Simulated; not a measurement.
# CdO2Fe2, HSE06: a self-consistent calculation at fixed positions

Program: an electronic-structure code (development build), plane waves with its own PAW datasets. The cell is a known structure type with other elements put in, then strained and with its atoms displaced. It was generated, and needn't be a real material.

## Input

Lengths are in Å, energies in eV and positions fractional. Keys for the starting density, mixing and convergence are left out.

```yaml
crystal:
  lattice:
    - [-3.513403, 0.032319, -0.039928]
    - [0.074784, -3.508994, 3.594774]
    - [0.007876, 3.454912, 3.540692]
  atoms:
    - { symbol: Cd, position: [0.010773, 0.024877, 0.982727] }
    - { symbol: O, position: [0.991131, 0.761422, 0.255171] }
    - { symbol: O, position: [0.024589, 0.249389, 0.754689] }
    - { symbol: Fe, position: [0.516959, 0.219667, 0.211346], spin: 4.0 }
    - { symbol: Fe, position: [0.453474, 0.779606, 0.742966], spin: 4.0 }
kpoints:
  mp_grid: { grid: [3, 2, 2], shift: [0, 0, 0] }
magnetization:
  spin_polarized: true
scf:
  occupations: { method: fermi_dirac, width: 0.0586 }
  lower_state_search: full
hamiltonian:
  pseudopotentials: { kind: paw }
  xc: hse06
basis:
  ecutwfc: 420
```

## Result

The hybrid ran on the mesh above. Its free energy and density were then corrected to a 5×4×4 mesh, by adding the change that a PBE run showed between the two meshes.

- Free energy: -18337.2527 eV per cell, -3667.4505 eV per atom (its zero depends on the PAW datasets)
- Valence electrons: 64
- k-points at the start of the run: 8
- Spin: collinear
- Total spin moment of the cell: about 0.0 μB

Electrons near each atom are the smooth valence density's integral over a sphere (radii in Å: Cd 1.40, O 0.95, Fe 1.40). The spheres may overlap, only waves up to 11 Å⁻¹ are summed, and the values aren't ionic charges. The spin moments are the program's own, from other spheres that don't overlap.

| Atom | Electrons | Spin moment, μB |
|---|---|---|
| Cd 1 | 20.82 | 0.00 |
| O 2 | 5.57 | 0.00 |
| O 3 | 5.95 | 0.00 |
| Fe 4 | 15.17 | -2.81 |
| Fe 5 | 14.99 | 2.87 |

Long-wave Fourier components of the smooth valence density, as its integral over the cell times exp(-iG·r), in electrons:

| h k l | d, Å | Re | Im |
|---|---|---|---|
| 0 1 0 | 5.020 | 22.4 | -2.60 |
| 0 0 1 | 4.946 | 19.5 | 2.17 |
| 0 1 1 | 3.567 | 1.25 | -4.83 |
| 1 0 0 | 3.512 | 0.44 | -3.73 |
| 0 1 -1 | 3.481 | 28.4 | -7.23 |
| 1 -1 0 | 2.918 | 5.67 | 0.35 |
| 1 0 -1 | 2.867 | 5.10 | -1.95 |
| 1 0 1 | 2.860 | 15.8 | 0.97 |
| 1 1 0 | 2.839 | 12.1 | -2.81 |
| 1 -1 -1 | 2.531 | 37.6 | -1.09 |
| 0 2 0 | 2.510 | -15.8 | -3.15 |
| 1 -1 1 | 2.496 | -15.4 | -1.97 |
| 1 1 1 | 2.475 | 38.6 | 2.61 |
| 0 0 2 | 2.473 | -15.6 | -2.73 |

This state isn't known to be the ground state. A hybrid can settle in a wrong state on a partly filled d or f shell, so these values are doubtful.
